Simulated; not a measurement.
# FeMgC2O6, PBE +U: a self-consistent calculation at fixed positions

Program: an electronic-structure code (development build), plane waves with its own PAW datasets. The cell is a known structure type with other elements put in, at an estimated volume. It was generated, and needn't be a real material.

## Input

Lengths are in Å, energies in eV and positions fractional. Keys for the starting density, mixing and convergence are left out.

```yaml
crystal:
  lattice:
    - [2.29054155, 3.96733123, 0.0]
    - [-2.29054155, 3.96733123, 0.0]
    - [0.0, -2.64488715, 4.99984441]
  atoms:
    - { symbol: Fe, position: [0.0, 0.0, 0.0] }
    - { symbol: Mg, position: [0.5, 0.5, 0.5] }
    - { symbol: C, position: [0.2435, 0.2435, 0.7305] }
    - { symbol: C, position: [0.7565, 0.7565, 0.2695] }
    - { symbol: O, position: [0.7618, 0.7662, 0.8367] }
    - { symbol: O, position: [0.3087, 0.7618, 0.8367] }
    - { symbol: O, position: [0.7662, 0.3087, 0.8367] }
    - { symbol: O, position: [0.2382, 0.2338, 0.1633] }
    - { symbol: O, position: [0.6913, 0.2382, 0.1633] }
    - { symbol: O, position: [0.2338, 0.6913, 0.1633] }
kpoints:
  mp_grid: { grid: [5, 5, 4], shift: [0.5, 0.5, 0.5] }
magnetization:
  spin_polarized: true
scf:
  occupations: { method: methfessel_paxton, width: 0.1938 }
hamiltonian:
  pseudopotentials: { kind: paw }
  xc: pbe
  hubbard:
    projectors: all-electron-ortho-atomic
    sites: [{ species: Fe, l: d, u_eff: 1.76 }]
    double_counting: amf
basis:
  ecutwfc: 420
```

## Result

- Free energy: -10283.2529 eV per cell, -1028.3253 eV per atom (its zero depends on the PAW datasets)
- Energy extrapolated to zero smearing: -10283.2531 eV per cell
- Valence electrons: 70
- k-points at the start of the run: 50
- Spin: collinear
- Total spin moment of the cell: about 3.7 μB

Electrons near each atom are the smooth valence density's integral over a sphere (radii in Å: Fe 1.40, Mg 1.40, C 1.06, O 0.95). The spheres may overlap, only waves up to 11 Å⁻¹ are summed, and the values aren't ionic charges. The spin moments are the program's own, from other spheres that don't overlap.

| Atom | Electrons | Spin moment, μB |
|---|---|---|
| Fe 1 | 21.04 | 1.13 |
| Mg 2 | 9.62 | 0.00 |
| C 3 | 2.88 | -0.01 |
| C 4 | 2.88 | -0.01 |
| O 5 | 5.65 | 0.33 |
| O 6 | 5.65 | 0.34 |
| O 7 | 5.65 | 0.34 |
| O 8 | 5.65 | 0.33 |
| O 9 | 5.65 | 0.34 |
| O 10 | 5.65 | 0.34 |

Eigenvalues of the Hubbard occupation matrices (spin up; spin down):

- Fe 1 3d: 0.50 0.50 0.88 0.90 0.90; 0.46 0.46 0.48 0.54 0.54

Long-wave Fourier components of the smooth valence density, as its integral over the cell times exp(-iG·r), in electrons:

| h k l | d, Å | Re | Im |
|---|---|---|---|
| 0 0 1 | 5.000 | 21.2 | 0.00 |
| 0 1 0 | 3.835 | 3.23 | 0.00 |
| 1 0 0 | 3.835 | 3.23 | 0.00 |
| 1 1 -1 | 3.835 | 3.23 | 0.00 |
| 0 1 -1 | 3.507 | 22.6 | 0.00 |
| 1 0 -1 | 3.507 | 22.6 | 0.00 |
| 1 1 0 | 3.507 | 22.6 | 0.00 |
| 0 1 1 | 2.725 | 12.7 | 0.00 |
| 1 0 1 | 2.725 | 12.7 | 0.00 |
| 1 1 -2 | 2.725 | 12.7 | 0.00 |
| 0 0 2 | 2.500 | 2.58 | 0.00 |
| 0 1 -2 | 2.393 | 11.5 | 0.00 |
| 1 0 -2 | 2.393 | 11.5 | 0.00 |
| 1 1 1 | 2.393 | 11.5 | 0.00 |

This state isn't known to be the ground state.
